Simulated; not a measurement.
# B2Br6Cl, r2SCAN: a self-consistent calculation at fixed positions

Program: an electronic-structure code (development build), plane waves with its own PAW datasets. The cell is a crystal's, with a point defect. It was generated, and needn't be a real material.

## Input

Lengths are in Å, energies in eV and positions fractional. Keys for the starting density, mixing and convergence are left out.

```yaml
crystal:
  lattice:
    - [6.495033, -0.018417, 0.040605]
    - [-3.263467, 5.731487, 0.074904]
    - [0.043233, 0.117051, 6.846738]
  atoms:
    - { symbol: B, position: [0.324593, 0.661048, 0.25604] }
    - { symbol: B, position: [0.668863, 0.339871, 0.750322] }
    - { symbol: Br, position: [0.044631, 0.369425, 0.250118] }
    - { symbol: Br, position: [0.685658, 0.038803, 0.7563] }
    - { symbol: Br, position: [0.641809, 0.686809, 0.247604] }
    - { symbol: Br, position: [0.943096, 0.6343, 0.752372] }
    - { symbol: Br, position: [0.311456, 0.95627, 0.240108] }
    - { symbol: Br, position: [0.363017, 0.314101, 0.745545] }
    - { symbol: Cl, position: [0.983835, 0.066553, 0.980172] }
kpoints:
  mp_grid: { grid: [3, 3, 3], shift: [0.0, 0.5, 0.5] }
magnetization:
  spin_polarized: false
scf:
  occupations: { method: fermi_dirac }
  lower_state_search: "off"
hamiltonian:
  pseudopotentials: { kind: paw }
  xc: r2scan
basis:
  ecutwfc: 500
```

## Result

- Free energy: -18155.0604 eV per cell, -2017.2289 eV per atom (its zero depends on the PAW datasets)
- Energy extrapolated to zero smearing: -18154.9922 eV per cell
- Valence electrons: 55
- k-points at the start of the run: 14
- Spin: not polarised

Electrons near each atom are the smooth valence density's integral over a sphere (radii in Å: B 1.15, Br 1.40, Cl 1.28). The spheres may overlap, only waves up to 11 Å⁻¹ are summed, and the values aren't ionic charges.

| Atom | Electrons |
|---|---|
| B 1 | 2.90 |
| B 2 | 2.96 |
| Br 3 | 6.25 |
| Br 4 | 6.11 |
| Br 5 | 6.16 |
| Br 6 | 6.23 |
| Br 7 | 6.14 |
| Br 8 | 6.22 |
| Cl 9 | 6.24 |

Long-wave Fourier components of the smooth valence density, as its integral over the cell times exp(-iG·r), in electrons:

| h k l | d, Å | Re | Im |
|---|---|---|---|
| 0 0 1 | 6.843 | 6.57 | 0.67 |
| 0 1 0 | 5.720 | 1.76 | -2.02 |
| 1 -1 0 | 5.662 | 2.19 | 2.42 |
| 1 0 0 | 5.633 | 2.76 | 0.97 |
| 0 1 1 | 4.463 | 12.7 | -1.23 |
| 1 0 1 | 4.410 | -2.67 | 0.95 |
| 1 -1 -1 | 4.375 | -2.77 | 1.27 |
| 1 -1 1 | 4.351 | 10.8 | 3.42 |
| 0 1 -1 | 4.317 | -2.37 | -2.36 |
| 1 0 -1 | 4.292 | 12.4 | 0.33 |
| 0 0 2 | 3.422 | -19.7 | 0.81 |
| 1 -2 0 | 3.297 | -3.50 | 3.16 |
| 1 1 0 | 3.280 | -3.24 | -1.31 |
| 2 -1 0 | 3.247 | -3.51 | 2.59 |

This state isn't known to be the ground state.
